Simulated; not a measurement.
# PaO2, PBE: a self-consistent calculation at fixed positions

Program: an electronic-structure code (development build), plane waves with its own PAW datasets. The cell matches entry 1539308 of the Crystallography Open Database, at 0.975 times its volume per atom.

## Input

Lengths are in Å, energies in eV and positions fractional. Keys for the starting density, mixing and convergence are left out.

```yaml
crystal:
  lattice:
    - [0.0, 2.736229, 2.736229]
    - [2.736229, 0.0, 2.736229]
    - [2.736229, 2.736229, 0.0]
  atoms:
    - { symbol: Pa, position: [0.0, 0.0, 0.0] }
    - { symbol: O, position: [0.25, 0.25, 0.25] }
    - { symbol: O, position: [0.75, 0.75, 0.75] }
kpoints:
  mp_grid: { grid: [6, 6, 6], shift: [0.0, 0.0, 0.0] }
magnetization:
  spin_polarized: false
scf:
  occupations: { method: fermi_dirac }
  lower_state_search: "off"
hamiltonian:
  pseudopotentials: { kind: paw }
  xc: pbe
basis:
  ecutwfc: 420
```

## Result

- Free energy: -14788.4594 eV per cell, -4929.4865 eV per atom (its zero depends on the PAW datasets)
- Energy extrapolated to zero smearing: -14788.4040 eV per cell
- Valence electrons: 25
- k-points at the start of the run: 16
- Spin: not polarised

Electrons near each atom are the smooth valence density's integral over a sphere (radii in Å: Pa 1.40, O 0.95). The spheres may overlap, only waves up to 11 Å⁻¹ are summed, and the values aren't ionic charges.

| Atom | Electrons |
|---|---|
| Pa 1 | 9.80 |
| O 2 | 5.74 |
| O 3 | 5.74 |

Long-wave Fourier components of the smooth valence density, as its integral over the cell times exp(-iG·r), in electrons:

| h k l | d, Å | Re | Im |
|---|---|---|---|
| 0 0 1 | 3.159 | 5.20 | 0.00 |
| 0 1 0 | 3.159 | 5.20 | 0.00 |
| 1 0 0 | 3.159 | 5.20 | 0.00 |
| 1 1 1 | 3.159 | 5.20 | 0.00 |
| 0 1 1 | 2.736 | -4.46 | 0.00 |
| 1 0 1 | 2.736 | -4.46 | 0.00 |
| 1 1 0 | 2.736 | -4.46 | 0.00 |
| 0 1 -1 | 1.935 | 7.30 | 0.00 |
| 1 0 -1 | 1.935 | 7.30 | 0.00 |
| 1 1 2 | 1.935 | 7.30 | 0.00 |
| 1 2 1 | 1.935 | 7.30 | 0.00 |
| 1 -1 0 | 1.935 | 7.30 | 0.00 |
| 2 1 1 | 1.935 | 7.30 | 0.00 |
| 0 1 2 | 1.650 | 0.63 | 0.00 |

This state isn't known to be the ground state.
